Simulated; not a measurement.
# Ir4Y2, r2SCAN: a self-consistent calculation at fixed positions

Program: an electronic-structure code (development build), plane waves with its own PAW datasets. The cell is a known structure type with other elements put in, then strained and with its atoms displaced. It was generated, and needn't be a real material.

## Input

Lengths are in Å, energies in eV and positions fractional. Keys for the starting density, mixing and convergence are left out.

```yaml
crystal:
  lattice:
    - [-0.010373, 3.860353, 3.846522]
    - [3.863868, -0.024461, 3.860609]
    - [3.85973, 3.870303, -0.020323]
  atoms:
    - { symbol: Ir, position: [0.61747, 0.629554, 0.637849] }
    - { symbol: Ir, position: [0.185129, 0.576797, 0.578485] }
    - { symbol: Ir, position: [0.597261, 0.625638, 0.115374] }
    - { symbol: Ir, position: [0.640565, 0.061651, 0.69678] }
    - { symbol: "Y", position: [0.023066, 0.069081, 0.914478] }
    - { symbol: "Y", position: [0.266464, 0.230501, 0.26221] }
kpoints:
  mp_grid: { grid: [4, 4, 4], shift: [0.0, 0.5, 0.5] }
magnetization:
  spin_polarized: false
scf:
  occupations: { method: fermi_dirac }
  lower_state_search: "off"
hamiltonian:
  pseudopotentials: { kind: paw }
  xc: r2scan
basis:
  ecutwfc: 500
```

## Result

- Free energy: -55517.3363 eV per cell, -9252.8894 eV per atom (its zero depends on the PAW datasets)
- Energy extrapolated to zero smearing: -55517.2640 eV per cell
- Valence electrons: 90
- k-points at the start of the run: 32
- Spin: not polarised

Electrons near each atom are the smooth valence density's integral over a sphere (radii in Å: Ir 1.40, Y 1.40). The spheres may overlap, only waves up to 11 Å⁻¹ are summed, and the values aren't ionic charges.

| Atom | Electrons |
|---|---|
| Ir 1 | 16.06 |
| Ir 2 | 16.13 |
| Ir 3 | 16.25 |
| Ir 4 | 16.17 |
| Y 5 | 9.01 |
| Y 6 | 8.90 |

Long-wave Fourier components of the smooth valence density, as its integral over the cell times exp(-iG·r), in electrons:

| h k l | d, Å | Re | Im |
|---|---|---|---|
| 0 1 0 | 4.484 | -10.2 | 9.51 |
| 0 0 1 | 4.478 | -8.83 | 16.5 |
| 1 0 0 | 4.463 | -17.1 | 6.05 |
| 1 1 1 | 4.447 | -6.83 | -14.3 |
| 1 0 1 | 3.877 | -9.00 | 5.23 |
| 0 1 1 | 3.867 | 5.49 | 2.54 |
| 1 1 0 | 3.864 | -1.52 | -4.20 |
| 0 1 -1 | 2.749 | 10.2 | -8.69 |
| 1 -1 0 | 2.743 | 11.9 | 12.7 |
| 1 0 -1 | 2.735 | 9.48 | 5.81 |
| 1 1 2 | 2.733 | 6.25 | -0.40 |
| 1 2 1 | 2.731 | 7.42 | 3.27 |
| 2 1 1 | 2.725 | 8.05 | 1.27 |
| 1 -1 1 | 2.345 | 4.19 | -13.6 |

This state isn't known to be the ground state.
